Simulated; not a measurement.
# Cl8Co4, r2SCAN: a self-consistent calculation at fixed positions

Program: an electronic-structure code (development build), plane waves with its own PAW datasets. The cell is a slab in vacuum. It was generated, and needn't be a real material.

## Input

Lengths are in Å, energies in eV and positions fractional. Keys for the starting density, mixing and convergence are left out.

```yaml
crystal:
  lattice:
    - [4.258539, 0.0, 0.0]
    - [-0.282716, 7.25984, 0.0]
    - [0.0, 0.0, 24.15374103]
  atoms:
    - { symbol: Cl, position: [0.764532, 0.028419, 0.35191236] }
    - { symbol: Cl, position: [0.198786, 0.519382, 0.53488287] }
    - { symbol: Cl, position: [0.672035, 0.576833, 0.64808764] }
    - { symbol: Cl, position: [0.207034, 0.005583, 0.46777843] }
    - { symbol: Co, position: [0.670631, 0.263575, 0.45369355] }
    - { symbol: Co, position: [0.184433, 0.303521, 0.63002645] }
    - { symbol: Co, position: [0.683888, 0.785078, 0.55153675] }
    - { symbol: Co, position: [0.25722, 0.776269, 0.37340149] }
    - { symbol: Cl, position: [0.657141, 0.194532, 0.56638592] }
    - { symbol: Cl, position: [0.204729, 0.358735, 0.38231631] }
    - { symbol: Cl, position: [0.729128, 0.655518, 0.43723993] }
    - { symbol: Cl, position: [0.17411, 0.905923, 0.61270685] }
kpoints:
  mp_grid: { grid: [4, 3, 1], shift: [0.5, 0.0, 0.0] }
magnetization:
  spin_polarized: false
scf:
  occupations: { method: fermi_dirac }
  lower_state_search: "off"
hamiltonian:
  pseudopotentials: { kind: paw }
  xc: r2scan
efield:
  axis: 3
  dipole_correction: true
  amplitude: -0.151
basis:
  ecutwfc: 500
```

## Result

- Free energy: -29187.8859 eV per cell, -2432.3238 eV per atom (its zero depends on the PAW datasets)
- Energy extrapolated to zero smearing: -29187.5027 eV per cell
- Valence electrons: 124
- k-points at the start of the run: 6
- Spin: not polarised

Electrons near each atom are the smooth valence density's integral over a sphere (radii in Å: Cl 1.28, Co 1.39). The spheres may overlap, only waves up to 11 Å⁻¹ are summed, and the values aren't ionic charges.

| Atom | Electrons |
|---|---|
| Cl 1 | 6.05 |
| Cl 2 | 6.08 |
| Cl 3 | 6.06 |
| Cl 4 | 6.08 |
| Co 5 | 15.59 |
| Co 6 | 15.60 |
| Co 7 | 15.58 |
| Co 8 | 15.57 |
| Cl 9 | 6.11 |
| Cl 10 | 6.08 |
| Cl 11 | 6.10 |
| Cl 12 | 6.10 |

Long-wave Fourier components of the smooth valence density, as its integral over the cell times exp(-iG·r), in electrons:

| h k l | d, Å | Re | Im |
|---|---|---|---|
| 0 0 1 | 24.154 | -101 | 0.91 |
| 0 0 2 | 12.077 | 45.0 | -1.27 |
| 0 0 3 | 8.051 | 9.19 | 0.95 |
| 0 1 0 | 7.260 | 0.02 | 0.64 |
| 0 1 1 | 6.953 | 7.33 | -8.23 |
| 0 1 -1 | 6.953 | -8.10 | 7.61 |
| 0 1 2 | 6.222 | -6.55 | 7.50 |
| 0 1 -2 | 6.222 | 8.98 | -8.44 |
| 0 0 4 | 6.038 | -34.6 | -0.30 |
| 0 1 3 | 5.392 | -4.62 | 1.45 |
| 0 1 -3 | 5.392 | 1.00 | 1.11 |
| 0 0 5 | 4.831 | 27.3 | -0.25 |
| 0 1 4 | 4.642 | 21.7 | -11.0 |
| 0 1 -4 | 4.642 | -18.6 | 7.28 |

This state isn't known to be the ground state.
